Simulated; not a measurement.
# H2Cr, PBE: a self-consistent calculation at fixed positions

Program: an electronic-structure code (development build), plane waves with its own PAW datasets. The cell matches entry 4124683 of the Crystallography Open Database, at 1.047 times its volume per atom.

## Input

Lengths are in Å, energies in eV and positions fractional. Keys for the starting density, mixing and convergence are left out.

```yaml
crystal:
  lattice:
    - [0.0, 1.960131, 1.960131]
    - [1.960131, 0.0, 1.960131]
    - [1.960131, 1.960131, 0.0]
  atoms:
    - { symbol: H, position: [0.25, 0.25, 0.25] }
    - { symbol: H, position: [0.75, 0.75, 0.75] }
    - { symbol: Cr, position: [0.0, 0.0, 0.0] }
kpoints:
  mp_grid: { grid: [8, 8, 8], shift: [0.0, 0.0, 0.0] }
magnetization:
  spin_polarized: false
scf:
  occupations: { method: fermi_dirac }
  lower_state_search: "off"
hamiltonian:
  pseudopotentials: { kind: paw }
  xc: pbe
basis:
  ecutwfc: 420
```

## Result

- Free energy: -3409.1357 eV per cell, -1136.3786 eV per atom (its zero depends on the PAW datasets)
- Energy extrapolated to zero smearing: -3409.1129 eV per cell
- Valence electrons: 16
- k-points at the start of the run: 29
- Spin: not polarised

Electrons near each atom are the smooth valence density's integral over a sphere (radii in Å: H 0.66, Cr 1.40). The spheres may overlap, only waves up to 11 Å⁻¹ are summed, and the values aren't ionic charges.

| Atom | Electrons |
|---|---|
| H 1 | 0.84 |
| H 2 | 0.84 |
| Cr 3 | 14.50 |

Long-wave Fourier components of the smooth valence density, as its integral over the cell times exp(-iG·r), in electrons:

| h k l | d, Å | Re | Im |
|---|---|---|---|
| 0 0 1 | 2.263 | 7.48 | 0.00 |
| 0 1 0 | 2.263 | 7.48 | 0.00 |
| 1 0 0 | 2.263 | 7.48 | 0.00 |
| 1 1 1 | 2.263 | 7.48 | 0.00 |
| 0 1 1 | 1.960 | 5.58 | 0.00 |
| 1 0 1 | 1.960 | 5.58 | 0.00 |
| 1 1 0 | 1.960 | 5.58 | 0.00 |
| 0 1 -1 | 1.386 | 4.34 | 0.00 |
| 1 0 -1 | 1.386 | 4.34 | 0.00 |
| 1 1 2 | 1.386 | 4.34 | 0.00 |
| 1 2 1 | 1.386 | 4.34 | 0.00 |
| 1 -1 0 | 1.386 | 4.34 | 0.00 |
| 2 1 1 | 1.386 | 4.34 | 0.00 |
| 0 1 2 | 1.182 | 2.72 | 0.00 |

This state isn't known to be the ground state.
